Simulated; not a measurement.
# Fe2Cl4, r2SCAN with spin-orbit coupling: a self-consistent calculation at fixed positions

Program: an electronic-structure code (development build), plane waves with its own PAW datasets. The cell is a known structure type with other elements put in, at an estimated volume. It was generated, and needn't be a real material.

## Input

Lengths are in Å, energies in eV and positions fractional. Keys for the starting density, mixing and convergence are left out.

```yaml
crystal:
  lattice:
    - [1.831269, 3.171851, 0.0]
    - [5.493807, -3.171851, 0.0]
    - [0.0, -2.114564, 5.786263]
  atoms:
    - { symbol: Fe, position: [0.0, 0.0, 0.0], spin: 4, spin_axis: [0.0, -0.34324, 0.93925] }
    - { symbol: Fe, position: [0.5, 0.5, 0.0], spin: 4, spin_axis: [0.0, -0.34324, 0.93925] }
    - { symbol: Cl, position: [0.375, 0.875, 0.75] }
    - { symbol: Cl, position: [0.875, 0.375, 0.75] }
    - { symbol: Cl, position: [0.125, 0.625, 0.25] }
    - { symbol: Cl, position: [0.625, 0.125, 0.25] }
kpoints:
  mp_grid: { grid: [5, 3, 3], shift: [0.5, 0.5, 0.0] }
magnetization:
  noncollinear: true
  spin_orbit: true
scf:
  occupations: { method: fermi_dirac, width: 0.0731 }
hamiltonian:
  pseudopotentials: { kind: paw_fr }
  xc: r2scan
basis:
  ecutwfc: 500
```

## Result

- Free energy: -13308.2550 eV per cell, -2218.0425 eV per atom (its zero depends on the PAW datasets)
- Energy extrapolated to zero smearing: -13308.2522 eV per cell
- Valence electrons: 60
- k-points at the start of the run: 23
- Spin: spinor wavefunctions
- Total spin moment of the cell: about (0.0, -2.7, 7.5) μB

Electrons near each atom are the smooth valence density's integral over a sphere (radii in Å: Fe 1.40, Cl 1.28). The spheres may overlap, only waves up to 11 Å⁻¹ are summed, and the values aren't ionic charges. The spin moments are the program's own, under a smooth weight round each atom that overlaps its neighbours', so an atom can show some of a neighbour's spin and they needn't add up to the total.

| Atom | Electrons | Spin moment (x, y, z), μB |
|---|---|---|
| Fe 1 | 14.87 | 0.00, -1.19, 3.25 |
| Fe 2 | 14.87 | 0.00, -1.19, 3.25 |
| Cl 3 | 6.23 | 0.00, -0.05, 0.13 |
| Cl 4 | 6.23 | 0.00, -0.05, 0.13 |
| Cl 5 | 6.23 | 0.00, -0.05, 0.13 |
| Cl 6 | 6.23 | 0.00, -0.05, 0.13 |

Long-wave Fourier components of the smooth valence density, as its integral over the cell times exp(-iG·r), in electrons:

| h k l | d, Å | Re | Im |
|---|---|---|---|
| 0 0 1 | 5.786 | 28.4 | 0.00 |
| 0 2 0 | 3.120 | 22.9 | 0.00 |
| 1 1 0 | 3.120 | 22.9 | 0.00 |
| 1 -1 -1 | 3.120 | 22.9 | 0.00 |
| 1 -1 0 | 2.979 | 8.49 | 0.00 |
| 0 2 1 | 2.979 | 8.69 | 0.00 |
| 1 1 -1 | 2.979 | 8.49 | 0.00 |
| 0 0 2 | 2.893 | 9.01 | 0.00 |
| 0 2 -1 | 2.561 | 31.1 | 0.00 |
| 1 1 1 | 2.561 | 31.4 | 0.00 |
| 1 -1 -2 | 2.561 | 31.4 | 0.00 |
| 1 -1 1 | 2.342 | 19.1 | 0.00 |
| 0 2 2 | 2.342 | 19.4 | 0.00 |
| 1 1 -2 | 2.342 | 19.1 | 0.00 |

A later search on this cell and these settings reached a state 4.1 meV per atom lower, so the state above isn't the ground state.
